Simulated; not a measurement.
# Pd2H8Rb4, a composed functional: a self-consistent calculation at fixed positions

Program: an electronic-structure code (development build), plane waves with its own PAW datasets. The cell is strained, with displaced atoms. It was generated, and needn't be a real material.

## Input

Lengths are in Å, energies in eV and positions fractional. Keys for the starting density, mixing and convergence are left out.

```yaml
crystal:
  lattice:
    - [5.752883, 0.036431, 0.028111]
    - [0.036431, 5.769433, -0.025858]
    - [0.040983, -0.037698, 8.250046]
  atoms:
    - { symbol: Pd, position: [0.982773, 0.966452, 0.019848] }
    - { symbol: Pd, position: [0.524689, 0.523044, 0.508911] }
    - { symbol: H, position: [0.228159, 0.192806, 0.995528] }
    - { symbol: H, position: [0.296313, 0.702572, 0.509221] }
    - { symbol: H, position: [0.800976, 0.815144, 0.993851] }
    - { symbol: H, position: [0.714534, 0.312064, 0.512809] }
    - { symbol: H, position: [0.994498, 0.011473, 0.214373] }
    - { symbol: H, position: [0.458766, 0.450783, 0.705198] }
    - { symbol: H, position: [0.435686, 0.51596, 0.297369] }
    - { symbol: H, position: [0.019676, 0.993842, 0.816092] }
    - { symbol: Rb, position: [0.974103, 0.509595, 0.244118] }
    - { symbol: Rb, position: [0.984015, 0.51463, 0.756724] }
    - { symbol: Rb, position: [0.523061, 0.009517, 0.261316] }
    - { symbol: Rb, position: [0.511043, 0.026976, 0.753478] }
kpoints:
  mp_grid: { grid: [3, 3, 3], shift: [0.0, 0.0, 0.0] }
magnetization:
  spin_polarized: false
scf:
  occupations: { method: gaussian, width: 0.0518 }
  lower_state_search: "off"
hamiltonian:
  pseudopotentials: { kind: paw }
  xc:
    exchange: { pbe: { weight: 1.0, kappa: 1.027, mu: 0.1715 } }
    correlation: pbesol
basis:
  ecutwfc: 420
```

## Result

- Free energy: -27015.3151 eV per cell, -1929.6654 eV per atom (its zero depends on the PAW datasets)
- Energy extrapolated to zero smearing: -27015.3151 eV per cell
- Valence electrons: 80
- k-points at the start of the run: 14
- Spin: not polarised

Electrons near each atom are the smooth valence density's integral over a sphere (radii in Å: Pd 1.40, H 0.66, Rb 1.40). The spheres may overlap, only waves up to 11 Å⁻¹ are summed, and the values aren't ionic charges.

| Atom | Electrons |
|---|---|
| Pd 1 | 17.78 |
| Pd 2 | 17.57 |
| H 3 | 0.60 |
| H 4 | 0.67 |
| H 5 | 0.87 |
| H 6 | 0.70 |
| H 7 | 0.70 |
| H 8 | 0.65 |
| H 9 | 0.62 |
| H 10 | 0.66 |
| Rb 11 | 7.48 |
| Rb 12 | 7.48 |
| Rb 13 | 7.48 |
| Rb 14 | 7.48 |

Long-wave Fourier components of the smooth valence density, as its integral over the cell times exp(-iG·r), in electrons:

| h k l | d, Å | Re | Im |
|---|---|---|---|
| 0 0 1 | 8.249 | 0.20 | -1.04 |
| 0 1 0 | 5.769 | -0.15 | 4.86 |
| 1 0 0 | 5.752 | 0.08 | 6.75 |
| 0 1 -1 | 4.748 | 30.1 | 3.76 |
| 1 0 1 | 4.741 | 33.3 | -3.50 |
| 0 1 1 | 4.707 | 32.0 | -1.76 |
| 1 0 -1 | 4.697 | 31.4 | 2.17 |
| 0 0 2 | 4.125 | 5.42 | -3.81 |
| 1 1 0 | 4.099 | 8.06 | 2.83 |
| 1 -1 0 | 4.048 | 9.36 | -3.81 |
| 1 1 1 | 3.672 | -3.43 | 7.26 |
| 1 1 -1 | 3.670 | -3.32 | 9.09 |
| 1 -1 1 | 3.653 | 4.18 | -2.50 |
| 1 -1 -1 | 3.615 | 1.66 | -0.56 |

This state isn't known to be the ground state.
